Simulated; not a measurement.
# Eu4Ga4Sn4, PBE: a self-consistent calculation at fixed positions

Program: an electronic-structure code (development build), plane waves with its own PAW datasets. The cell is strained, with displaced atoms. It was generated, and needn't be a real material.

## Input

Lengths are in Å, energies in eV and positions fractional. Keys for the starting density, mixing and convergence are left out.

```yaml
crystal:
  lattice:
    - [4.568344, -0.064871, -0.027307]
    - [-2.340352, 3.729776, 0.117656]
    - [-0.109044, 0.479565, 17.963256]
  atoms:
    - { symbol: Eu, position: [0.022475, 0.997091, 0.998869] }
    - { symbol: Eu, position: [0.99504, 0.983868, 0.498416] }
    - { symbol: Eu, position: [0.011677, 0.998198, 0.252537] }
    - { symbol: Eu, position: [0.985749, 0.002898, 0.750299] }
    - { symbol: Ga, position: [0.690249, 0.332733, 0.160449] }
    - { symbol: Ga, position: [0.374697, 0.669596, 0.669195] }
    - { symbol: Ga, position: [0.671606, 0.324201, 0.340052] }
    - { symbol: Ga, position: [0.322406, 0.639467, 0.84159] }
    - { symbol: Sn, position: [0.341223, 0.673997, 0.118282] }
    - { symbol: Sn, position: [0.632211, 0.312485, 0.619439] }
    - { symbol: Sn, position: [0.321024, 0.662951, 0.386467] }
    - { symbol: Sn, position: [0.667427, 0.355615, 0.887566] }
kpoints:
  mp_grid: { grid: [5, 5, 1], shift: [0.5, 0.5, 0.0] }
magnetization:
  spin_polarized: false
scf:
  occupations: { method: fermi_dirac }
  lower_state_search: "off"
hamiltonian:
  pseudopotentials: { kind: paw }
  xc: pbe
basis:
  ecutwfc: 420
```

## Result

- Free energy: -74274.2925 eV per cell, -6189.5244 eV per atom (its zero depends on the PAW datasets)
- Energy extrapolated to zero smearing: -74272.5583 eV per cell
- Valence electrons: 176
- k-points at the start of the run: 13
- Spin: not polarised

Electrons near each atom are the smooth valence density's integral over a sphere (radii in Å: Eu 1.40, Ga 1.40, Sn 1.40). The spheres may overlap, only waves up to 11 Å⁻¹ are summed, and the values aren't ionic charges.

| Atom | Electrons |
|---|---|
| Eu 1 | 14.72 |
| Eu 2 | 14.72 |
| Eu 3 | 14.82 |
| Eu 4 | 14.86 |
| Ga 5 | 12.15 |
| Ga 6 | 12.23 |
| Ga 7 | 12.18 |
| Ga 8 | 12.13 |
| Sn 9 | 12.42 |
| Sn 10 | 12.42 |
| Sn 11 | 12.44 |
| Sn 12 | 12.43 |

Long-wave Fourier components of the smooth valence density, as its integral over the cell times exp(-iG·r), in electrons:

| h k l | d, Å | Re | Im |
|---|---|---|---|
| 0 0 1 | 17.942 | 0.61 | 0.25 |
| 0 0 2 | 8.971 | -16.3 | 1.70 |
| 0 0 3 | 5.981 | 1.16 | -1.75 |
| 0 0 4 | 4.486 | -16.4 | 4.78 |
| 1 -1 0 | 3.935 | 8.86 | -0.85 |
| 1 -1 -1 | 3.875 | 8.63 | -6.76 |
| 1 0 0 | 3.835 | 4.72 | -0.32 |
| 1 -1 1 | 3.813 | -10.2 | 5.04 |
| 1 0 1 | 3.765 | 7.80 | -5.51 |
| 1 0 -1 | 3.735 | -4.30 | 2.72 |
| 0 1 0 | 3.692 | 5.22 | 0.36 |
| 0 1 1 | 3.656 | -9.49 | -1.74 |
| 1 -1 -2 | 3.656 | 5.43 | -4.86 |
| 0 0 5 | 3.588 | -3.99 | 0.97 |

This state isn't known to be the ground state.
